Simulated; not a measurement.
# LiIrF6Ni, r2SCAN: a self-consistent calculation at fixed positions

Program: an electronic-structure code (development build), plane waves with its own PAW datasets. The cell is a crystal's, with a point defect. It was generated, and needn't be a real material.

## Input

Lengths are in Å, energies in eV and positions fractional. Keys for the starting density, mixing and convergence are left out.

```yaml
crystal:
  lattice:
    - [2.64965, 4.622273, -0.056623]
    - [-2.665194, 4.631248, -0.056238]
    - [-2.660359, 1.488265, 4.592937]
  atoms:
    - { symbol: Li, position: [0.497313, 0.997943, 0.520529] }
    - { symbol: Ir, position: [0.978806, 0.037459, 0.984642] }
    - { symbol: F, position: [0.230451, 0.134017, 0.756778] }
    - { symbol: F, position: [0.649326, 0.45682, 0.761237] }
    - { symbol: F, position: [0.87658, 0.879527, 0.777456] }
    - { symbol: F, position: [0.763404, 0.865272, 0.255127] }
    - { symbol: F, position: [0.349595, 0.539318, 0.22735] }
    - { symbol: F, position: [0.105764, 0.119715, 0.236604] }
    - { symbol: Ni, position: [0.244986, 0.613545, 0.631182] }
kpoints:
  mp_grid: { grid: [4, 5, 4], shift: [0.0, 0.5, 0.5] }
magnetization:
  spin_polarized: false
scf:
  occupations: { method: cold, width: 0.0101 }
  lower_state_search: "off"
hamiltonian:
  pseudopotentials: { kind: paw }
  xc: r2scan
basis:
  ecutwfc: 500
```

## Result

- Free energy: -22854.7610 eV per cell, -2539.4179 eV per atom (its zero depends on the PAW datasets)
- Energy extrapolated to zero smearing: -22854.7610 eV per cell
- Valence electrons: 80
- k-points at the start of the run: 40
- Spin: not polarised

Electrons near each atom are the smooth valence density's integral over a sphere (radii in Å: Li 1.40, Ir 1.40, F 0.96, Ni 1.38). The spheres may overlap, only waves up to 11 Å⁻¹ are summed, and the values aren't ionic charges.

| Atom | Electrons |
|---|---|
| Li 1 | 2.86 |
| Ir 2 | 17.06 |
| F 3 | 6.75 |
| F 4 | 6.95 |
| F 5 | 6.78 |
| F 6 | 6.70 |
| F 7 | 6.71 |
| F 8 | 6.80 |
| Ni 9 | 17.22 |

Long-wave Fourier components of the smooth valence density, as its integral over the cell times exp(-iG·r), in electrons:

| h k l | d, Å | Re | Im |
|---|---|---|---|
| 0 0 1 | 4.611 | 3.23 | 12.7 |
| 1 1 0 | 4.420 | 22.7 | 10.7 |
| 0 1 1 | 4.362 | 14.9 | -16.6 |
| 1 0 0 | 4.350 | 14.2 | -13.2 |
| 0 1 0 | 3.861 | 7.47 | 6.93 |
| 1 0 -1 | 3.853 | 8.45 | 10.3 |
| 1 1 1 | 3.801 | 4.58 | -1.10 |
| 1 1 -1 | 2.803 | 9.44 | -13.8 |
| 0 1 2 | 2.751 | 14.3 | 10.4 |
| 1 0 1 | 2.748 | 15.3 | 10.4 |
| 1 2 1 | 2.671 | 6.22 | -10.5 |
| 2 1 0 | 2.663 | 7.05 | -8.45 |
| 1 -1 -1 | 2.657 | 8.89 | 2.68 |
| 0 1 -1 | 2.386 | 14.4 | -1.26 |

This state isn't known to be the ground state.
